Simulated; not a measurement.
# Sb4Ce4Pd4, PBE: a self-consistent calculation at fixed positions

Program: an electronic-structure code (development build), plane waves with its own PAW datasets. The cell is a known structure type with other elements put in, then strained and with its atoms displaced. It was generated, and needn't be a real material.

## Input

Lengths are in Å, energies in eV and positions fractional. Keys for the starting density, mixing and convergence are left out.

```yaml
crystal:
  lattice:
    - [17.962798, -0.195271, -0.077172]
    - [-0.044633, 3.996624, 0.113324]
    - [-0.017696, 0.113689, 4.031777]
  atoms:
    - { symbol: Sb, position: [0.500182, 0.698386, 0.264777] }
    - { symbol: Sb, position: [0.008086, 0.336061, 0.73109] }
    - { symbol: Sb, position: [0.005917, 0.792289, 0.258368] }
    - { symbol: Sb, position: [0.494453, 0.246051, 0.710183] }
    - { symbol: Ce, position: [0.366966, 0.245962, 0.23483] }
    - { symbol: Ce, position: [0.139992, 0.741511, 0.723392] }
    - { symbol: Ce, position: [0.842425, 0.244526, 0.234716] }
    - { symbol: Ce, position: [0.64176, 0.728088, 0.743663] }
    - { symbol: Pd, position: [0.184459, 0.239513, 0.262081] }
    - { symbol: Pd, position: [0.301347, 0.706461, 0.722589] }
    - { symbol: Pd, position: [0.690857, 0.225786, 0.28649] }
    - { symbol: Pd, position: [0.81249, 0.741065, 0.739814] }
kpoints:
  mp_grid: { grid: [1, 5, 5], shift: [0.5, 0.5, 0.5] }
magnetization:
  spin_polarized: false
scf:
  occupations: { method: fermi_dirac }
  lower_state_search: "off"
hamiltonian:
  pseudopotentials: { kind: paw }
  xc: pbe
basis:
  ecutwfc: 420
```

## Result

- Free energy: -80134.9925 eV per cell, -6677.9160 eV per atom (its zero depends on the PAW datasets)
- Energy extrapolated to zero smearing: -80134.6174 eV per cell
- Valence electrons: 180
- k-points at the start of the run: 13
- Spin: not polarised

Electrons near each atom are the smooth valence density's integral over a sphere (radii in Å: Sb 1.40, Ce 1.40, Pd 1.40). The spheres may overlap, only waves up to 11 Å⁻¹ are summed, and the values aren't ionic charges.

| Atom | Electrons |
|---|---|
| Sb 1 | 13.45 |
| Sb 2 | 13.38 |
| Sb 3 | 13.34 |
| Sb 4 | 13.45 |
| Ce 5 | 9.41 |
| Ce 6 | 9.50 |
| Ce 7 | 9.41 |
| Ce 8 | 9.38 |
| Pd 9 | 17.25 |
| Pd 10 | 17.20 |
| Pd 11 | 17.33 |
| Pd 12 | 17.32 |

Long-wave Fourier components of the smooth valence density, as its integral over the cell times exp(-iG·r), in electrons:

| h k l | d, Å | Re | Im |
|---|---|---|---|
| 1 0 0 | 17.959 | 0.49 | -0.79 |
| 2 0 0 | 8.979 | -3.70 | -3.77 |
| 3 0 0 | 5.986 | -4.00 | -7.70 |
| 4 0 0 | 4.490 | 23.2 | -3.19 |
| 0 0 1 | 4.027 | -13.3 | -0.18 |
| 0 1 0 | 3.991 | -8.35 | 0.21 |
| 1 0 -1 | 3.936 | 1.23 | -1.05 |
| 1 0 1 | 3.923 | 3.46 | 1.78 |
| 1 -1 0 | 3.914 | 1.20 | 0.63 |
| 1 1 0 | 3.878 | 1.40 | 6.89 |
| 2 0 -1 | 3.685 | 13.0 | 4.26 |
| 2 -1 0 | 3.677 | 7.62 | -3.20 |
| 2 0 1 | 3.664 | -12.9 | 2.11 |
| 2 1 0 | 3.618 | -16.0 | -2.53 |

This state isn't known to be the ground state.
